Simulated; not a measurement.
# O2Hg2K2, Hartree-Fock: a self-consistent calculation at fixed positions

Program: an electronic-structure code (development build), plane waves with its own PAW datasets. The cell is a known structure type with other elements put in, at an estimated volume. It was generated, and needn't be a real material.

## Input

Lengths are in Å, energies in eV and positions fractional. Keys for the starting density, mixing and convergence are left out.

```yaml
crystal:
  lattice:
    - [2.095417, 3.629367, 0.0]
    - [-2.095417, 3.629367, 0.0]
    - [0.0, 0.0, 9.27824]
  atoms:
    - { symbol: O, position: [0.3333, 0.3334, 0.25] }
    - { symbol: O, position: [0.6666, 0.6667, 0.75] }
    - { symbol: Hg, position: [0.3333, 0.3334, 0.75] }
    - { symbol: Hg, position: [0.6666, 0.6667, 0.25] }
    - { symbol: K, position: [0.0, 0.0, 0.0] }
    - { symbol: K, position: [0.0, 0.0, 0.5] }
kpoints:
  mp_grid: { grid: [4, 4, 1], shift: [0, 0, 0] }
magnetization:
  spin_polarized: false
scf:
  occupations: { method: fermi_dirac }
hamiltonian:
  pseudopotentials: { kind: paw }
  xc: hf
total_charge: 2
basis:
  ecutwfc: 420
```

## Result

The hybrid ran on the mesh above. Its free energy and density were then corrected to a 5×5×2 mesh, by adding the change that a PBE run showed between the two meshes.

- Free energy: -31537.9980 eV per cell, -5256.3330 eV per atom (its zero depends on the PAW datasets)
- Valence electrons: 68
- k-points at the start of the run: 7
- Spin: not polarised

Electrons near each atom are the smooth valence density's integral over a sphere (radii in Å: O 0.95, Hg 1.40, K 1.40). The spheres may overlap, only waves up to 11 Å⁻¹ are summed, and the values aren't ionic charges.

| Atom | Electrons |
|---|---|
| O 1 | 5.49 |
| O 2 | 5.49 |
| Hg 3 | 18.12 |
| Hg 4 | 18.12 |
| K 5 | 7.77 |
| K 6 | 7.77 |

Long-wave Fourier components of the smooth valence density, as its integral over the cell times exp(-iG·r), in electrons:

| h k l | d, Å | Re | Im |
|---|---|---|---|
| 0 0 2 | 4.639 | -29.8 | 0.00 |
| 0 1 0 | 3.629 | -7.65 | 0.01 |
| 1 0 0 | 3.629 | -7.65 | -0.01 |
| 1 1 0 | 3.629 | -7.63 | 0.00 |
| 0 1 1 | 3.380 | 14.9 | 0.00 |
| 0 1 -1 | 3.380 | -14.9 | 0.00 |
| 1 0 1 | 3.380 | 14.9 | 0.00 |
| 1 0 -1 | 3.380 | -14.9 | 0.00 |
| 1 1 1 | 3.380 | -14.9 | 0.00 |
| 1 1 -1 | 3.380 | 14.9 | 0.00 |
| 0 1 2 | 2.858 | 26.1 | -0.01 |
| 0 1 -2 | 2.858 | 26.1 | -0.01 |
| 1 0 2 | 2.858 | 26.1 | 0.01 |
| 1 0 -2 | 2.858 | 26.1 | 0.01 |

This state isn't known to be the ground state.
